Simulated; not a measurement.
# Ni2Br8, a composed functional: a self-consistent calculation at fixed positions

Program: an electronic-structure code (development build), plane waves with its own PAW datasets. The cell is a known structure type with other elements put in, at an estimated volume. It was generated, and needn't be a real material.

## Input

Lengths are in Å, energies in eV and positions fractional. Keys for the starting density, mixing and convergence are left out.

```yaml
crystal:
  lattice:
    - [-4.241964, 4.241964, 3.760623]
    - [4.241964, -4.241964, 3.760623]
    - [4.241964, 4.241964, -3.760623]
  atoms:
    - { symbol: Ni, position: [0.0, 0.0, 0.0] }
    - { symbol: Ni, position: [0.75, 0.25, 0.5] }
    - { symbol: Br, position: [0.195, 0.917, 0.278] }
    - { symbol: Br, position: [0.667, 0.889, 0.222] }
    - { symbol: Br, position: [0.639, 0.917, 0.722] }
    - { symbol: Br, position: [0.667, 0.445, 0.778] }
    - { symbol: Br, position: [0.555, 0.333, 0.222] }
    - { symbol: Br, position: [0.083, 0.805, 0.722] }
    - { symbol: Br, position: [0.111, 0.333, 0.778] }
    - { symbol: Br, position: [0.083, 0.361, 0.278] }
kpoints:
  mp_grid: { grid: [3, 3, 3], shift: [0.5, 0.5, 0.5] }
magnetization:
  spin_polarized: false
scf:
  occupations: { method: fermi_dirac }
  lower_state_search: "off"
hamiltonian:
  pseudopotentials: { kind: paw }
  xc: { exchange: pbe, correlation: none }
total_charge: -1
basis:
  ecutwfc: 420
```

## Result

- Free energy: -33492.6142 eV per cell, -3349.2614 eV per atom (its zero depends on the PAW datasets)
- Energy extrapolated to zero smearing: -33492.3396 eV per cell
- Valence electrons: 93
- k-points at the start of the run: 6
- Spin: not polarised

Electrons near each atom are the smooth valence density's integral over a sphere (radii in Å: Ni 1.38, Br 1.40). The spheres may overlap, only waves up to 11 Å⁻¹ are summed, and the values aren't ionic charges.

| Atom | Electrons |
|---|---|
| Ni 1 | 17.36 |
| Ni 2 | 17.36 |
| Br 3 | 6.00 |
| Br 4 | 6.00 |
| Br 5 | 6.00 |
| Br 6 | 6.00 |
| Br 7 | 6.00 |
| Br 8 | 6.00 |
| Br 9 | 6.00 |
| Br 10 | 6.00 |

Long-wave Fourier components of the smooth valence density, as its integral over the cell times exp(-iG·r), in electrons:

| h k l | d, Å | Re | Im |
|---|---|---|---|
| 0 1 0 | 5.628 | 17.7 | -17.7 |
| 0 1 -1 | 5.628 | 17.7 | 17.7 |
| 1 0 0 | 5.628 | 17.7 | 17.7 |
| 1 0 -1 | 5.628 | 17.7 | -17.7 |
| 1 -1 1 | 4.242 | 31.3 | 0.00 |
| 1 -1 -1 | 4.242 | 31.3 | 0.00 |
| 0 1 1 | 3.388 | 10.2 | 10.2 |
| 0 1 -2 | 3.388 | 10.2 | -10.2 |
| 1 0 1 | 3.388 | 10.2 | -10.2 |
| 1 0 -2 | 3.388 | 10.2 | 10.2 |
| 1 -2 0 | 3.388 | 10.2 | -10.2 |
| 1 -2 1 | 3.388 | 10.2 | 10.2 |
| 2 -1 0 | 3.388 | 10.2 | -10.2 |
| 2 -1 -1 | 3.388 | 10.2 | 10.2 |

This state isn't known to be the ground state.
